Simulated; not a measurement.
# F6SrCr, r2SCAN: a self-consistent calculation at fixed positions

Program: an electronic-structure code (development build), plane waves with its own PAW datasets. The cell is a known structure type with other elements put in, at an estimated volume. It was generated, and needn't be a real material.

## Input

Lengths are in Å, energies in eV and positions fractional. Keys for the starting density, mixing and convergence are left out.

```yaml
crystal:
  lattice:
    - [5.24309712, 0.0, 0.0]
    - [-2.54805025, 4.63871004, 0.0]
    - [0.06932655, -2.76637883, 4.95380001]
  atoms:
    - { symbol: F, position: [0.2508, 0.8537, 0.7367] }
    - { symbol: F, position: [0.7492, 0.1463, 0.2633] }
    - { symbol: F, position: [0.5758, 0.4399, 0.7232] }
    - { symbol: F, position: [0.4242, 0.5601, 0.2768] }
    - { symbol: F, position: [0.8644, 0.1243, 0.7376] }
    - { symbol: F, position: [0.1356, 0.8757, 0.2624] }
    - { symbol: Sr, position: [0.0, 0.0, 0.0] }
    - { symbol: Cr, position: [0.5, 0.0, 0.5] }
kpoints:
  mp_grid: { grid: [4, 5, 4], shift: [0.5, 0.0, 0.0] }
magnetization:
  spin_polarized: false
scf:
  occupations: { method: fermi_dirac }
  lower_state_search: "off"
hamiltonian:
  pseudopotentials: { kind: paw }
  xc: r2scan
basis:
  ecutwfc: 500
```

## Result

- Free energy: -11801.4202 eV per cell, -1475.1775 eV per atom (its zero depends on the PAW datasets)
- Energy extrapolated to zero smearing: -11801.2367 eV per cell
- Valence electrons: 66
- k-points at the start of the run: 40
- Spin: not polarised

Electrons near each atom are the smooth valence density's integral over a sphere (radii in Å: F 0.96, Sr 1.40, Cr 1.40). The spheres may overlap, only waves up to 11 Å⁻¹ are summed, and the values aren't ionic charges.

| Atom | Electrons |
|---|---|
| F 1 | 6.72 |
| F 2 | 6.72 |
| F 3 | 6.68 |
| F 4 | 6.68 |
| F 5 | 6.72 |
| F 6 | 6.72 |
| Sr 7 | 8.47 |
| Cr 8 | 13.54 |

Long-wave Fourier components of the smooth valence density, as the integral over the cell of the density times exp(-iG·r), in electrons:

| h k l | d, Å | Re | Im |
|---|---|---|---|
| 0 0 1 | 4.954 | -8.57 | 0.00 |
| 1 0 0 | 4.451 | -7.23 | 0.00 |
| 1 -1 0 | 4.351 | -6.89 | 0.00 |
| 0 1 -1 | 4.339 | -7.09 | 0.00 |
| 0 1 0 | 4.050 | 21.6 | 0.00 |
| 1 -1 1 | 3.849 | 20.0 | 0.00 |
| 1 0 -1 | 3.816 | 19.8 | 0.00 |
| 1 0 1 | 2.965 | 12.5 | 0.00 |
| 1 -1 -1 | 2.891 | 9.18 | 0.00 |
| 0 1 -2 | 2.809 | 9.53 | 0.00 |
| 1 1 -1 | 2.676 | 2.85 | 0.00 |
| 1 -2 1 | 2.643 | -4.57 | 0.00 |
| 2 -1 0 | 2.620 | -4.22 | 0.00 |
| 0 1 1 | 2.579 | -1.02 | 0.00 |

This state isn't known to be the ground state. Spin polarisation was switched off, and a magnetic state may lie much lower.
